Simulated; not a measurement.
# Br2Ir2Ca4, a composed functional: a self-consistent calculation at fixed positions

Program: an electronic-structure code (development build), plane waves with its own PAW datasets. The cell is disordered. It was generated, and needn't be a real material.

## Input

Lengths are in Å, energies in eV and positions fractional. Keys for the starting density, mixing and convergence are left out.

```yaml
crystal:
  lattice:
    - [7.062163, -0.055684, -1.18573]
    - [-0.162774, 5.939089, -0.012277]
    - [-0.056539, 0.385036, 6.143485]
  atoms:
    - { symbol: Br, position: [0.067713, 0.740664, 0.192486] }
    - { symbol: Br, position: [0.044078, 0.034513, 0.50564] }
    - { symbol: Ir, position: [0.899552, 0.476205, 0.516035] }
    - { symbol: Ir, position: [0.404556, 0.196892, 0.728155] }
    - { symbol: Ca, position: [0.755682, 0.853977, 0.791106] }
    - { symbol: Ca, position: [0.437447, 0.604443, 0.062845] }
    - { symbol: Ca, position: [0.611111, 0.099254, 0.276959] }
    - { symbol: Ca, position: [0.056764, 0.251036, 0.036789] }
kpoints:
  mp_grid: { grid: [3, 3, 3], shift: [0.0, 0.0, 0.5] }
magnetization:
  spin_polarized: false
scf:
  occupations: { method: cold, width: 0.0657 }
  lower_state_search: "off"
hamiltonian:
  pseudopotentials: { kind: paw }
  xc:
    exchange: { pbe: { weight: 1.0, kappa: 1.038, mu: 0.1666 } }
    correlation: { pbe: { weight: 1.0, beta: 0.077 } }
basis:
  ecutwfc: 420
```

## Result

- Free energy: -36414.5226 eV per cell, -4551.8153 eV per atom (its zero depends on the PAW datasets)
- Energy extrapolated to zero smearing: -36414.5251 eV per cell
- Valence electrons: 88
- k-points at the start of the run: 14
- Spin: not polarised

Electrons near each atom are the smooth valence density's integral over a sphere (radii in Å: Br 1.40, Ir 1.40, Ca 1.40). The spheres may overlap, only waves up to 11 Å⁻¹ are summed, and the values aren't ionic charges.

| Atom | Electrons |
|---|---|
| Br 1 | 6.11 |
| Br 2 | 6.07 |
| Ir 3 | 15.54 |
| Ir 4 | 15.50 |
| Ca 5 | 8.38 |
| Ca 6 | 8.35 |
| Ca 7 | 8.36 |
| Ca 8 | 8.34 |

Long-wave Fourier components of the smooth valence density, as its integral over the cell times exp(-iG·r), in electrons:

| h k l | d, Å | Re | Im |
|---|---|---|---|
| 1 0 0 | 7.049 | 4.56 | 4.26 |
| 0 0 1 | 6.052 | -4.19 | 6.20 |
| 0 1 0 | 5.929 | 0.29 | -13.4 |
| 1 0 -1 | 5.043 | -12.3 | -3.38 |
| 1 -1 0 | 4.592 | -1.21 | -5.97 |
| 1 1 0 | 4.484 | -17.3 | 3.71 |
| 0 1 1 | 4.358 | 10.1 | 9.34 |
| 1 0 1 | 4.243 | -9.60 | -16.8 |
| 0 1 -1 | 4.122 | -4.15 | 1.21 |
| 1 -1 -1 | 3.968 | 3.99 | 4.60 |
| 1 1 -1 | 3.726 | 11.7 | 19.9 |
| 2 0 0 | 3.525 | 17.0 | 11.5 |
| 1 1 1 | 3.491 | 6.22 | -13.0 |
| 1 -1 1 | 3.411 | 21.1 | 29.5 |

This state isn't known to be the ground state.
